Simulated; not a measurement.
# V6Sb2, PBE: a self-consistent calculation at fixed positions

Program: an electronic-structure code (development build), plane waves with its own PAW datasets. The cell is a known structure type with other elements put in, at an estimated volume. It was generated, and needn't be a real material.

## Input

Lengths are in Å, energies in eV and positions fractional. Keys for the starting density, mixing and convergence are left out.

```yaml
crystal:
  lattice:
    - [5.012373, 0.0, 0.0]
    - [0.0, 5.012373, 0.0]
    - [0.0, 0.0, 5.012373]
  atoms:
    - { symbol: V, position: [0.25, 0.0, 0.5] }
    - { symbol: V, position: [0.5, 0.75, 0.0] }
    - { symbol: V, position: [0.75, 0.0, 0.5] }
    - { symbol: V, position: [0.5, 0.25, 0.0] }
    - { symbol: V, position: [0.0, 0.5, 0.75] }
    - { symbol: V, position: [0.0, 0.5, 0.25] }
    - { symbol: Sb, position: [0.0, 0.0, 0.0] }
    - { symbol: Sb, position: [0.5, 0.5, 0.5] }
kpoints:
  mp_grid: { grid: [4, 4, 4], shift: [0.0, 0.0, 0.0] }
magnetization:
  spin_polarized: false
scf:
  occupations: { method: gaussian, width: 0.2602 }
  lower_state_search: "off"
hamiltonian:
  pseudopotentials: { kind: paw }
  xc: pbe
basis:
  ecutwfc: 420
```

## Result

- Free energy: -30445.0624 eV per cell, -3805.6328 eV per atom (its zero depends on the PAW datasets)
- Energy extrapolated to zero smearing: -30444.9651 eV per cell
- Valence electrons: 108
- k-points at the start of the run: 10
- Spin: not polarised

Electrons near each atom are the smooth valence density's integral over a sphere (radii in Å: V 1.40, Sb 1.40). The spheres may overlap, only waves up to 11 Å⁻¹ are summed, and the values aren't ionic charges.

| Atom | Electrons |
|---|---|
| V 1 | 12.28 |
| V 2 | 12.28 |
| V 3 | 12.28 |
| V 4 | 12.28 |
| V 5 | 12.28 |
| V 6 | 12.28 |
| Sb 7 | 13.46 |
| Sb 8 | 13.46 |

Long-wave Fourier components of the smooth valence density, as its integral over the cell times exp(-iG·r), in electrons:

| h k l | d, Å | Re | Im |
|---|---|---|---|
| 0 1 1 | 3.544 | 1.38 | 0.00 |
| 0 1 -1 | 3.544 | 1.38 | 0.00 |
| 1 0 1 | 3.544 | 1.38 | 0.00 |
| 1 0 -1 | 3.544 | 1.38 | 0.00 |
| 1 1 0 | 3.544 | 1.38 | 0.00 |
| 1 -1 0 | 3.544 | 1.38 | 0.00 |
| 0 0 2 | 2.506 | 29.6 | 0.00 |
| 0 2 0 | 2.506 | 29.6 | 0.00 |
| 2 0 0 | 2.506 | 29.6 | 0.00 |
| 0 1 2 | 2.242 | 25.6 | 0.00 |
| 0 1 -2 | 2.242 | 25.6 | 0.00 |
| 0 2 1 | 2.242 | -25.6 | 0.00 |
| 0 2 -1 | 2.242 | -25.6 | 0.00 |
| 1 0 2 | 2.242 | -25.6 | 0.00 |

This state isn't known to be the ground state.
